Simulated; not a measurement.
# Cs2Cl6Ru, PBE: a self-consistent calculation at fixed positions

Program: an electronic-structure code (development build), plane waves with its own PAW datasets. The cell is a known structure type with other elements put in, then strained and with its atoms displaced. It was generated, and needn't be a real material.

## Input

Lengths are in Å, energies in eV and positions fractional. Keys for the starting density, mixing and convergence are left out.

```yaml
crystal:
  lattice:
    - [-0.057187, 5.244757, 4.893231]
    - [5.121269, -0.110224, 4.946268]
    - [4.933824, 5.11035, 0.07722]
  atoms:
    - { symbol: Cs, position: [0.254101, 0.20244, 0.274174] }
    - { symbol: Cs, position: [0.766192, 0.755218, 0.745908] }
    - { symbol: Cl, position: [0.785669, 0.221132, 0.220638] }
    - { symbol: Cl, position: [0.234689, 0.790478, 0.261762] }
    - { symbol: Cl, position: [0.253126, 0.764719, 0.751286] }
    - { symbol: Cl, position: [0.77732, 0.232441, 0.720721] }
    - { symbol: Cl, position: [0.177541, 0.310263, 0.823592] }
    - { symbol: Cl, position: [0.795017, 0.769355, 0.226974] }
    - { symbol: Ru, position: [0.972885, 0.993203, 0.024614] }
kpoints:
  mp_grid: { grid: [3, 3, 3], shift: [0.0, 0.5, 0.0] }
magnetization:
  spin_polarized: false
scf:
  occupations: { method: fermi_dirac }
  lower_state_search: "off"
hamiltonian:
  pseudopotentials: { kind: paw }
  xc: pbe
basis:
  ecutwfc: 420
```

## Result

- Free energy: -23705.5154 eV per cell, -2633.9462 eV per atom (its zero depends on the PAW datasets)
- Energy extrapolated to zero smearing: -23705.3460 eV per cell
- Valence electrons: 76
- k-points at the start of the run: 14
- Spin: not polarised

Electrons near each atom are the smooth valence density's integral over a sphere (radii in Å: Cs 1.40, Cl 1.28, Ru 1.40). The spheres may overlap, only waves up to 11 Å⁻¹ are summed, and the values aren't ionic charges.

| Atom | Electrons |
|---|---|
| Cs 1 | 6.72 |
| Cs 2 | 6.71 |
| Cl 3 | 6.32 |
| Cl 4 | 6.16 |
| Cl 5 | 6.16 |
| Cl 6 | 6.14 |
| Cl 7 | 6.19 |
| Cl 8 | 6.55 |
| Ru 9 | 15.37 |

Long-wave Fourier components of the smooth valence density, as its integral over the cell times exp(-iG·r), in electrons:

| h k l | d, Å | Re | Im |
|---|---|---|---|
| 0 1 0 | 5.963 | 18.1 | 1.05 |
| 1 0 0 | 5.876 | 20.9 | 2.18 |
| 1 1 1 | 5.803 | 10.8 | 1.06 |
| 0 0 1 | 5.680 | 15.3 | -2.31 |
| 1 0 1 | 5.228 | 12.2 | 0.36 |
| 0 1 1 | 5.051 | 10.3 | -7.89 |
| 1 1 0 | 4.880 | 12.6 | 1.67 |
| 1 -1 0 | 3.722 | 9.67 | 3.55 |
| 2 1 1 | 3.578 | 10.5 | 3.84 |
| 0 1 -1 | 3.557 | 9.82 | 5.21 |
| 1 2 1 | 3.557 | 11.0 | 5.37 |
| 1 1 2 | 3.549 | 9.26 | -6.05 |
| 1 0 -1 | 3.464 | 11.4 | 2.82 |
| 1 -1 1 | 3.167 | 6.80 | -0.37 |

This state isn't known to be the ground state.
